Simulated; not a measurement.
# I3Sb2, PBE0 with spin-orbit coupling: a self-consistent calculation at fixed positions

Program: an electronic-structure code (development build), plane waves with its own PAW datasets. The cell is a known structure type with other elements put in, then strained and with its atoms displaced. It was generated, and needn't be a real material.

## Input

Lengths are in Å, energies in eV and positions fractional. Keys for the starting density, mixing and convergence are left out.

```yaml
crystal:
  lattice:
    - [5.457544, 0.024885, -0.041795]
    - [-2.70722, 4.761561, -0.029438]
    - [-0.066076, -0.09189, 8.798448]
  atoms:
    - { symbol: I, position: [0.33936, 0.641083, 0.616517] }
    - { symbol: I, position: [0.685601, 0.359206, 0.355514] }
    - { symbol: Sb, position: [0.366685, 0.662129, 0.245137] }
    - { symbol: Sb, position: [0.654709, 0.304891, 0.780253] }
    - { symbol: I, position: [0.017303, 0.015993, 0.983922] }
kpoints:
  mp_grid: { grid: [2, 2, 1], shift: [0, 0, 0] }
magnetization:
  noncollinear: true
  spin_orbit: true
scf:
  occupations: { method: gaussian, width: 0.0155 }
hamiltonian:
  pseudopotentials: { kind: paw_fr }
  xc: pbe0
basis:
  ecutwfc: 420
```

## Result

The hybrid ran on the mesh above. Its free energy and density were then corrected to a 4×4×2 mesh, by adding the change that a PBE run showed between the two meshes.

- Free energy: -35513.0439 eV per cell, -7102.6088 eV per atom (its zero depends on the PAW datasets)
- Valence electrons: 81
- k-points at the start of the run: 4
- Spin: spinor wavefunctions, with every site's spin moment under 0.01 μB

Electrons near each atom are the smooth valence density's integral over a sphere (radii in Å: I 1.40, Sb 1.40). The spheres may overlap, only waves up to 11 Å⁻¹ are summed, and the values aren't ionic charges.

| Atom | Electrons |
|---|---|
| I 1 | 14.99 |
| I 2 | 15.00 |
| Sb 3 | 12.70 |
| Sb 4 | 12.69 |
| I 5 | 14.98 |

Long-wave Fourier components of the smooth valence density, as its integral over the cell times exp(-iG·r), in electrons:

| h k l | d, Å | Re | Im |
|---|---|---|---|
| 0 0 1 | 8.796 | -2.68 | -0.51 |
| 0 1 0 | 4.773 | -13.6 | -2.41 |
| 1 0 0 | 4.756 | -13.4 | 0.52 |
| 1 -1 0 | 4.720 | -7.06 | 2.41 |
| 0 0 2 | 4.398 | -10.5 | 5.71 |
| 0 1 -1 | 4.232 | 17.6 | -8.62 |
| 1 0 -1 | 4.225 | 19.8 | -1.06 |
| 1 -1 -1 | 4.163 | 15.7 | -3.43 |
| 0 1 1 | 4.159 | 27.7 | 0.13 |
| 1 -1 1 | 4.154 | 20.1 | -3.49 |
| 1 0 1 | 4.143 | 18.8 | 2.85 |
| 0 1 -2 | 3.269 | -1.07 | 0.69 |
| 1 0 -2 | 3.267 | 43.8 | -6.96 |
| 1 -1 -2 | 3.222 | -3.66 | 2.44 |

A later search on this cell and these settings reached a lower state, so the state above isn't the ground state.
